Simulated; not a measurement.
# NiGaMn, PBE0: a self-consistent calculation at fixed positions

Program: an electronic-structure code (development build), plane waves with its own PAW datasets. The cell is a known structure type with other elements put in, then strained and with its atoms displaced. It was generated, and needn't be a real material.

## Input

Lengths are in Å, energies in eV and positions fractional. Keys for the starting density, mixing and convergence are left out.

```yaml
crystal:
  lattice:
    - [-0.00143, 2.697218, 2.708491]
    - [2.714482, 0.00325, 2.703811]
    - [2.726687, 2.704743, -0.008955]
  atoms:
    - { symbol: Ni, position: [0.214924, 0.272602, 0.267019] }
    - { symbol: Ga, position: [0.017569, 0.97301, 0.02261] }
    - { symbol: Mn, position: [0.473209, 0.511273, 0.507316] }
kpoints:
  mp_grid: { grid: [4, 4, 4], shift: [0, 0, 0] }
magnetization:
  spin_polarized: false
scf:
  occupations: { method: fermi_dirac }
hamiltonian:
  pseudopotentials: { kind: paw }
  xc: pbe0
basis:
  ecutwfc: 420
```

## Result

The hybrid ran on the mesh above. Its free energy and density were then corrected to a 6×6×6 mesh, by adding the change that a PBE run showed between the two meshes.

- Free energy: -13516.4551 eV per cell, -4505.4850 eV per atom (its zero depends on the PAW datasets)
- Valence electrons: 46
- k-points at the start of the run: 36
- Spin: not polarised

Electrons near each atom are the smooth valence density's integral over a sphere (radii in Å: Ni 1.38, Ga 1.40, Mn 1.40). The spheres may overlap, only waves up to 11 Å⁻¹ are summed, and the values aren't ionic charges.

| Atom | Electrons |
|---|---|
| Ni 1 | 18.44 |
| Ga 2 | 12.52 |
| Mn 3 | 14.69 |

Long-wave Fourier components of the smooth valence density, as the integral over the cell of the density times exp(-iG·r), in electrons:

| h k l | d, Å | Re | Im |
|---|---|---|---|
| 0 0 1 | 3.141 | -2.92 | -14.7 |
| 1 0 0 | 3.129 | 1.81 | -16.4 |
| 1 1 1 | 3.127 | -0.97 | 12.6 |
| 0 1 0 | 3.122 | -3.45 | -11.4 |
| 0 1 1 | 2.721 | 5.60 | 2.31 |
| 1 1 0 | 2.711 | 5.26 | 0.44 |
| 1 0 1 | 2.699 | 4.99 | -2.41 |
| 1 0 -1 | 1.925 | 23.3 | 4.99 |
| 1 1 2 | 1.920 | 23.7 | -2.82 |
| 1 2 1 | 1.916 | 23.7 | -1.27 |
| 0 1 -1 | 1.914 | 23.6 | 1.52 |
| 1 -1 0 | 1.913 | 22.7 | 3.39 |
| 2 1 1 | 1.911 | 23.4 | 2.19 |
| 0 1 2 | 1.643 | 3.01 | 8.32 |

This state isn't known to be the ground state. Spin polarisation was switched off, and a magnetic state may lie much lower.
